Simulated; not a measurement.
# O6WBa2Ru, r2SCAN: a self-consistent calculation at fixed positions

Program: an electronic-structure code (development build), plane waves with its own PAW datasets. The cell is a known structure type with other elements put in, at an estimated volume. It was generated, and needn't be a real material.

## Input

Lengths are in Å, energies in eV and positions fractional. Keys for the starting density, mixing and convergence are left out.

```yaml
crystal:
  lattice:
    - [0.0, 4.105275, 4.105275]
    - [4.105275, 0.0, 4.105275]
    - [4.105275, 4.105275, 0.0]
  atoms:
    - { symbol: O, position: [0.77, 0.23, 0.23] }
    - { symbol: O, position: [0.23, 0.77, 0.23] }
    - { symbol: O, position: [0.23, 0.77, 0.77] }
    - { symbol: O, position: [0.77, 0.23, 0.77] }
    - { symbol: O, position: [0.23, 0.23, 0.77] }
    - { symbol: O, position: [0.77, 0.77, 0.23] }
    - { symbol: W, position: [0.0, 0.0, 0.0] }
    - { symbol: Ba, position: [0.25, 0.25, 0.25] }
    - { symbol: Ba, position: [0.75, 0.75, 0.75] }
    - { symbol: Ru, position: [0.5, 0.5, 0.5] }
kpoints:
  mp_grid: { grid: [4, 4, 4], shift: [0.0, 0.0, 0.0] }
magnetization:
  spin_polarized: false
scf:
  occupations: { method: fermi_dirac }
  lower_state_search: "off"
hamiltonian:
  pseudopotentials: { kind: paw }
  xc: r2scan
basis:
  ecutwfc: 500
```

## Result

- Free energy: -31637.2527 eV per cell, -3163.7253 eV per atom (its zero depends on the PAW datasets)
- Energy extrapolated to zero smearing: -31637.2520 eV per cell
- Valence electrons: 86
- k-points at the start of the run: 8
- Spin: not polarised

Electrons near each atom are the smooth valence density's integral over a sphere (radii in Å: O 0.95, W 1.40, Ba 1.40, Ru 1.40). The spheres may overlap, only waves up to 11 Å⁻¹ are summed, and the values aren't ionic charges.

| Atom | Electrons |
|---|---|
| O 1 | 5.78 |
| O 2 | 5.78 |
| O 3 | 5.78 |
| O 4 | 5.78 |
| O 5 | 5.78 |
| O 6 | 5.78 |
| W 7 | 13.85 |
| Ba 8 | 7.37 |
| Ba 9 | 7.37 |
| Ru 10 | 14.87 |

Long-wave Fourier components of the smooth valence density, as its integral over the cell times exp(-iG·r), in electrons:

| h k l | d, Å | Re | Im |
|---|---|---|---|
| 0 0 1 | 4.740 | 1.58 | 0.00 |
| 0 1 0 | 4.740 | 1.58 | 0.00 |
| 1 0 0 | 4.740 | 1.58 | 0.00 |
| 1 1 1 | 4.740 | 1.58 | 0.00 |
| 0 1 1 | 4.105 | 21.3 | 0.00 |
| 1 0 1 | 4.105 | 21.3 | 0.00 |
| 1 1 0 | 4.105 | 21.3 | 0.00 |
| 0 1 -1 | 2.903 | 14.3 | 0.00 |
| 1 0 -1 | 2.903 | 14.3 | 0.00 |
| 1 1 2 | 2.903 | 14.3 | 0.00 |
| 1 2 1 | 2.903 | 14.3 | 0.00 |
| 1 -1 0 | 2.903 | 14.3 | 0.00 |
| 2 1 1 | 2.903 | 14.3 | 0.00 |
| 0 1 2 | 2.476 | -3.22 | 0.00 |

This state isn't known to be the ground state.
